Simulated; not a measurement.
# Sr6Ga2N6, r2SCAN: a self-consistent calculation at fixed positions

Program: an electronic-structure code (development build), plane waves with its own PAW datasets. The cell is strained, with displaced atoms. It was generated, and needn't be a real material.

## Input

Lengths are in Å, energies in eV and positions fractional. Keys for the starting density, mixing and convergence are left out.

```yaml
crystal:
  lattice:
    - [7.767759, 0.255659, 0.254416]
    - [-3.662472, 6.658803, -0.014627]
    - [0.181486, 0.092733, 5.30579]
  atoms:
    - { symbol: Sr, position: [0.333656, 0.263675, 0.262195] }
    - { symbol: Sr, position: [0.074537, 0.342268, 0.743149] }
    - { symbol: Sr, position: [0.736373, 0.105948, 0.185489] }
    - { symbol: Sr, position: [0.649676, 0.731103, 0.756215] }
    - { symbol: Sr, position: [0.920766, 0.647822, 0.247202] }
    - { symbol: Sr, position: [0.266035, 0.928985, 0.749562] }
    - { symbol: Ga, position: [0.346321, 0.662222, 0.247502] }
    - { symbol: Ga, position: [0.664507, 0.337808, 0.776535] }
    - { symbol: "N", position: [0.087302, 0.397887, 0.268382] }
    - { symbol: "N", position: [0.67538, 0.093468, 0.732827] }
    - { symbol: "N", position: [0.60046, 0.679881, 0.250112] }
    - { symbol: "N", position: [0.933051, 0.603963, 0.68343] }
    - { symbol: "N", position: [0.314258, 0.899908, 0.247965] }
    - { symbol: "N", position: [0.408677, 0.317523, 0.744599] }
kpoints:
  mp_grid: { grid: [3, 3, 4], shift: [0.5, 0.0, 0.0] }
magnetization:
  spin_polarized: false
scf:
  occupations: { method: fermi_dirac }
  lower_state_search: "off"
hamiltonian:
  pseudopotentials: { kind: paw }
  xc: r2scan
basis:
  ecutwfc: 500
```

## Result

- Free energy: -31228.6506 eV per cell, -2230.6179 eV per atom (its zero depends on the PAW datasets)
- Energy extrapolated to zero smearing: -31228.6432 eV per cell
- Valence electrons: 116
- k-points at the start of the run: 19
- Spin: not polarised

Electrons near each atom are the smooth valence density's integral over a sphere (radii in Å: Sr 1.40, Ga 1.40, N 1.02). The spheres may overlap, only waves up to 11 Å⁻¹ are summed, and the values aren't ionic charges.

| Atom | Electrons |
|---|---|
| Sr 1 | 8.13 |
| Sr 2 | 8.11 |
| Sr 3 | 8.10 |
| Sr 4 | 8.09 |
| Sr 5 | 8.14 |
| Sr 6 | 8.08 |
| Ga 7 | 12.58 |
| Ga 8 | 12.56 |
| N 9 | 4.71 |
| N 10 | 4.76 |
| N 11 | 4.73 |
| N 12 | 4.67 |
| N 13 | 4.73 |
| N 14 | 4.74 |

Long-wave Fourier components of the smooth valence density, as the integral over the cell of the density times exp(-iG·r), in electrons:

| h k l | d, Å | Re | Im |
|---|---|---|---|
| 1 0 0 | 6.915 | -12.4 | -0.26 |
| 0 1 0 | 6.773 | -13.6 | -1.66 |
| 1 -1 0 | 6.545 | -11.8 | -0.29 |
| 0 0 1 | 5.295 | 1.42 | 0.02 |
| 1 0 1 | 4.363 | -20.2 | 3.45 |
| 0 1 1 | 4.235 | 19.7 | -0.40 |
| 1 -1 1 | 4.200 | 16.2 | 0.91 |
| 0 1 -1 | 4.111 | -14.5 | -3.96 |
| 1 0 -1 | 4.061 | 13.9 | 4.12 |
| 1 -1 -1 | 4.038 | -19.0 | 1.64 |
| 1 1 0 | 4.014 | -3.46 | -1.79 |
| 2 -1 0 | 3.871 | -4.19 | -2.63 |
| 1 -2 0 | 3.797 | -5.00 | -2.38 |
| 2 0 0 | 3.457 | -14.7 | -0.62 |

This state isn't known to be the ground state.
